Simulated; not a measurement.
# La2Ni2O6, r2SCAN: a self-consistent calculation at fixed positions

Program: an electronic-structure code (development build), plane waves with its own PAW datasets. The cell matches entry 1000310 of the Crystallography Open Database, at 1.049 times its volume per atom.

## Input

Lengths are in Å, energies in eV and positions fractional. Keys for the starting density, mixing and convergence are left out.

```yaml
crystal:
  lattice:
    - [2.77244448, 1.60067481, 4.45240166]
    - [-2.77244448, 1.60067481, 4.45240166]
    - [0.0, -3.20133945, 4.45240166]
  atoms:
    - { symbol: La, position: [0.25, 0.25, 0.25] }
    - { symbol: La, position: [0.75, 0.75, 0.75] }
    - { symbol: Ni, position: [0.0, 0.0, 0.0], spin: 2.0 }
    - { symbol: Ni, position: [0.5, 0.5, 0.5], spin: 2.0 }
    - { symbol: O, position: [0.7956, 0.7044, 0.25] }
    - { symbol: O, position: [0.25, 0.7956, 0.7044] }
    - { symbol: O, position: [0.7044, 0.25, 0.7956] }
    - { symbol: O, position: [0.2044, 0.2956, 0.75] }
    - { symbol: O, position: [0.75, 0.2044, 0.2956] }
    - { symbol: O, position: [0.2956, 0.75, 0.2044] }
kpoints:
  mp_grid: { grid: [4, 4, 4], shift: [0.5, 0.5, 0.5] }
magnetization:
  spin_polarized: true
scf:
  occupations: { method: fermi_dirac }
hamiltonian:
  pseudopotentials: { kind: paw }
  xc: r2scan
basis:
  ecutwfc: 500
```

## Result

- Free energy: -27640.5220 eV per cell, -2764.0522 eV per atom (its zero depends on the PAW datasets)
- Energy extrapolated to zero smearing: -27640.5003 eV per cell
- Valence electrons: 94
- k-points at the start of the run: 10
- Spin: collinear
- Total spin moment of the cell: about 2.0 μB

Electrons near each atom are the smooth valence density's integral over a sphere (radii in Å: La 1.40, Ni 1.38, O 0.95). The spheres may overlap, only waves up to 11 Å⁻¹ are summed, and the values aren't ionic charges. The spin moments are the program's own, from other spheres that don't overlap.

| Atom | Electrons | Spin moment, μB |
|---|---|---|
| La 1 | 8.07 | 0.00 |
| La 2 | 8.07 | 0.00 |
| Ni 3 | 18.25 | 1.02 |
| Ni 4 | 18.25 | 1.02 |
| O 5 | 5.69 | -0.02 |
| O 6 | 5.69 | -0.02 |
| O 7 | 5.69 | -0.02 |
| O 8 | 5.69 | -0.02 |
| O 9 | 5.69 | -0.02 |
| O 10 | 5.69 | -0.02 |

Long-wave Fourier components of the smooth valence density, as its integral over the cell times exp(-iG·r), in electrons:

| h k l | d, Å | Re | Im |
|---|---|---|---|
| 1 0 1 | 3.899 | 27.6 | 0.00 |
| 1 1 0 | 3.899 | 27.6 | 0.00 |
| 0 1 1 | 3.899 | 27.6 | 0.00 |
| 1 0 -1 | 2.772 | 23.4 | 0.00 |
| 1 -1 0 | 2.772 | 23.4 | 0.00 |
| 0 1 -1 | 2.772 | 23.4 | 0.00 |
| 2 1 1 | 2.742 | 24.6 | 0.00 |
| 1 1 2 | 2.742 | 24.6 | 0.00 |
| 1 2 1 | 2.742 | 24.6 | 0.00 |
| 1 0 2 | 2.353 | -8.24 | 0.00 |
| 1 2 0 | 2.353 | 8.24 | 0.00 |
| 2 0 1 | 2.353 | 8.24 | 0.00 |
| 2 1 0 | 2.353 | -8.24 | 0.00 |
| 0 1 2 | 2.353 | 8.24 | 0.00 |

This state isn't known to be the ground state.
